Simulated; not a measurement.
# Br4Se4Si4, PBE: a self-consistent calculation at fixed positions

Program: an electronic-structure code (development build), plane waves with its own PAW datasets. The cell is a known structure type with other elements put in, at an estimated volume. It was generated, and needn't be a real material.

## Input

Lengths are in Å, energies in eV and positions fractional. Keys for the starting density, mixing and convergence are left out.

```yaml
crystal:
  lattice:
    - [7.996004, 0.0, 0.0]
    - [0.0, 9.484133, 0.0]
    - [0.0, 0.0, 3.846452]
  atoms:
    - { symbol: Br, position: [0.5132, 0.8232, 0.25] }
    - { symbol: Br, position: [0.4868, 0.1768, 0.75] }
    - { symbol: Br, position: [0.0132, 0.6768, 0.25] }
    - { symbol: Br, position: [0.9868, 0.3232, 0.75] }
    - { symbol: Se, position: [0.837, 0.0482, 0.25] }
    - { symbol: Se, position: [0.163, 0.9518, 0.75] }
    - { symbol: Se, position: [0.337, 0.4518, 0.25] }
    - { symbol: Se, position: [0.663, 0.5482, 0.75] }
    - { symbol: Si, position: [0.1231, 0.1321, 0.25] }
    - { symbol: Si, position: [0.8769, 0.8679, 0.75] }
    - { symbol: Si, position: [0.6231, 0.3679, 0.25] }
    - { symbol: Si, position: [0.3769, 0.6321, 0.75] }
kpoints:
  mp_grid: { grid: [3, 2, 5], shift: [0.0, 0.5, 0.0] }
magnetization:
  spin_polarized: false
scf:
  occupations: { method: fermi_dirac, width: 0.03 }
  lower_state_search: "off"
hamiltonian:
  pseudopotentials: { kind: paw }
  xc: pbe
basis:
  ecutwfc: 420
```

## Result

- Free energy: -35552.6985 eV per cell, -2962.7249 eV per atom (its zero depends on the PAW datasets)
- Energy extrapolated to zero smearing: -35552.6774 eV per cell
- Valence electrons: 108
- k-points at the start of the run: 6
- Spin: not polarised

Electrons near each atom are the smooth valence density's integral over a sphere (radii in Å: Br 1.40, Se 1.40, Si 1.40). The spheres may overlap, only waves up to 11 Å⁻¹ are summed, and the values aren't ionic charges.

| Atom | Electrons |
|---|---|
| Br 1 | 5.97 |
| Br 2 | 5.97 |
| Br 3 | 5.97 |
| Br 4 | 5.97 |
| Se 5 | 14.97 |
| Se 6 | 14.97 |
| Se 7 | 14.97 |
| Se 8 | 14.97 |
| Si 9 | 2.95 |
| Si 10 | 2.95 |
| Si 11 | 2.95 |
| Si 12 | 2.95 |

Long-wave Fourier components of the smooth valence density, as its integral over the cell times exp(-iG·r), in electrons:

| h k l | d, Å | Re | Im |
|---|---|---|---|
| 1 1 0 | 6.113 | 23.9 | 0.00 |
| 1 -1 0 | 6.113 | 23.9 | 0.00 |
| 0 2 0 | 4.742 | 31.5 | 0.00 |
| 1 2 0 | 4.079 | 18.6 | 0.00 |
| 1 -2 0 | 4.079 | -18.6 | 0.00 |
| 2 0 0 | 3.998 | -6.16 | 0.00 |
| 2 1 0 | 3.684 | 10.6 | 0.00 |
| 2 -1 0 | 3.684 | -10.6 | 0.00 |
| 0 1 1 | 3.564 | -5.16 | 0.00 |
| 0 1 -1 | 3.564 | 5.16 | 0.00 |
| 1 1 1 | 3.256 | 35.4 | 0.00 |
| 1 1 -1 | 3.256 | -35.4 | 0.00 |
| 1 -1 1 | 3.256 | 35.4 | 0.00 |
| 1 -1 -1 | 3.256 | -35.4 | 0.00 |

This state isn't known to be the ground state.
